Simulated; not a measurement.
# Ni6Se2, PBE: a self-consistent calculation at fixed positions

Program: an electronic-structure code (development build), plane waves with its own PAW datasets. The cell is a known structure type with other elements put in, then strained and with its atoms displaced. It was generated, and needn't be a real material.

## Input

Lengths are in Å, energies in eV and positions fractional. Keys for the starting density, mixing and convergence are left out.

```yaml
crystal:
  lattice:
    - [5.46783, -0.047299, 0.043925]
    - [-0.039385, 4.574097, -0.004722]
    - [0.039194, -0.00506, 4.872141]
  atoms:
    - { symbol: Ni, position: [0.288013, 0.999102, 0.859639] }
    - { symbol: Ni, position: [0.730731, 0.962753, 0.811691] }
    - { symbol: Ni, position: [0.778288, 0.491662, 0.094993] }
    - { symbol: Ni, position: [0.178195, 0.475546, 0.183555] }
    - { symbol: Se, position: [0.983735, 0.987276, 0.385187] }
    - { symbol: Se, position: [0.524428, 0.577126, 0.668004] }
    - { symbol: Ni, position: [0.942152, 0.472319, 0.674225] }
    - { symbol: Ni, position: [0.413174, 0.917343, 0.292522] }
kpoints:
  mp_grid: { grid: [4, 4, 4], shift: [0.0, 0.5, 0.5] }
magnetization:
  spin_polarized: false
scf:
  occupations: { method: fermi_dirac }
  lower_state_search: "off"
hamiltonian:
  pseudopotentials: { kind: paw }
  xc: pbe
basis:
  ecutwfc: 420
```

## Result

- Free energy: -45973.4365 eV per cell, -5746.6796 eV per atom (its zero depends on the PAW datasets)
- Energy extrapolated to zero smearing: -45973.2142 eV per cell
- Valence electrons: 140
- k-points at the start of the run: 32
- Spin: not polarised

Electrons near each atom are the smooth valence density's integral over a sphere (radii in Å: Ni 1.38, Se 1.40). The spheres may overlap, only waves up to 11 Å⁻¹ are summed, and the values aren't ionic charges.

| Atom | Electrons |
|---|---|
| Ni 1 | 17.45 |
| Ni 2 | 17.74 |
| Ni 3 | 17.57 |
| Ni 4 | 17.46 |
| Se 5 | 14.96 |
| Se 6 | 15.20 |
| Ni 7 | 17.67 |
| Ni 8 | 17.56 |

Long-wave Fourier components of the smooth valence density, as its integral over the cell times exp(-iG·r), in electrons:

| h k l | d, Å | Re | Im |
|---|---|---|---|
| 1 0 0 | 5.467 | 5.58 | 2.61 |
| 0 0 1 | 4.872 | 7.66 | 5.19 |
| 0 1 0 | 4.574 | -0.59 | 12.9 |
| 1 0 1 | 3.666 | -23.6 | -4.81 |
| 1 0 -1 | 3.608 | 15.1 | 6.39 |
| 1 -1 0 | 3.538 | -15.4 | 1.06 |
| 1 1 0 | 3.478 | -16.9 | -28.0 |
| 0 1 -1 | 3.337 | -3.03 | -8.08 |
| 0 1 1 | 3.331 | -4.19 | -0.42 |
| 1 -1 1 | 2.879 | -7.79 | -2.30 |
| 1 -1 -1 | 2.847 | -10.0 | -16.4 |
| 1 1 1 | 2.843 | -10.6 | -4.43 |
| 1 1 -1 | 2.819 | -15.6 | 0.09 |
| 2 0 0 | 2.733 | -8.99 | 16.4 |

This state isn't known to be the ground state.
